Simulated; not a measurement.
# BaPtGe3, PBEsol with spin-orbit coupling: a self-consistent calculation at fixed positions

Program: an electronic-structure code (development build), plane waves with its own PAW datasets. The cell is strained, with displaced atoms. It was generated, and needn't be a real material.

## Input

Lengths are in Å, energies in eV and positions fractional. Keys for the starting density, mixing and convergence are left out.

```yaml
crystal:
  lattice:
    - [0.029573, 4.591111, 0.102035]
    - [4.659584, 0.029573, 0.01145]
    - [2.33174, 2.195933, -5.148846]
  atoms:
    - { symbol: Ba, position: [0.017508, 0.998169, 0.001843] }
    - { symbol: Pt, position: [0.637056, 0.637758, 0.701998] }
    - { symbol: Ge, position: [0.38553, 0.428563, 0.195367] }
    - { symbol: Ge, position: [0.758014, 0.283552, 0.470565] }
    - { symbol: Ge, position: [0.269547, 0.75465, 0.491748] }
kpoints:
  mp_grid: { grid: [4, 4, 4], shift: [0.0, 0.0, 0.0] }
magnetization:
  noncollinear: true
  spin_orbit: true
scf:
  occupations: { method: fermi_dirac }
hamiltonian:
  pseudopotentials: { kind: paw_fr }
  xc: pbesol
basis:
  ecutwfc: 420
```

## Result

- Free energy: -31049.0259 eV per cell, -6209.8052 eV per atom (its zero depends on the PAW datasets)
- Energy extrapolated to zero smearing: -31048.9940 eV per cell
- Valence electrons: 70
- k-points at the start of the run: 36
- Spin: spinor wavefunctions, with every site's spin moment under 0.01 μB

Electrons near each atom are the smooth valence density's integral over a sphere (radii in Å: Ba 1.40, Pt 1.40, Ge 1.40). The spheres may overlap, only waves up to 11 Å⁻¹ are summed, and the values aren't ionic charges.

| Atom | Electrons |
|---|---|
| Ba 1 | 7.39 |
| Pt 2 | 17.08 |
| Ge 3 | 12.94 |
| Ge 4 | 12.92 |
| Ge 5 | 12.97 |

Long-wave Fourier components of the smooth valence density, as its integral over the cell times exp(-iG·r), in electrons:

| h k l | d, Å | Re | Im |
|---|---|---|---|
| 0 0 1 | 5.202 | -17.7 | 0.09 |
| 1 0 0 | 4.268 | -12.9 | 2.51 |
| 0 1 0 | 4.259 | -15.7 | 5.96 |
| 0 1 1 | 4.245 | -9.37 | -3.76 |
| 1 0 1 | 4.131 | -9.43 | -6.73 |
| 1 1 1 | 3.290 | 5.47 | 2.46 |
| 1 -1 0 | 3.248 | 5.17 | 1.60 |
| 1 0 -1 | 2.827 | 15.3 | -4.81 |
| 1 1 0 | 2.825 | 23.3 | -5.59 |
| 1 -1 -1 | 2.791 | 19.0 | -2.28 |
| 0 1 -1 | 2.788 | 15.9 | -5.88 |
| 0 1 2 | 2.776 | 17.2 | 5.85 |
| 1 1 2 | 2.738 | 19.2 | 0.30 |
| 1 -1 1 | 2.721 | 22.6 | 4.22 |

This state isn't known to be the ground state.
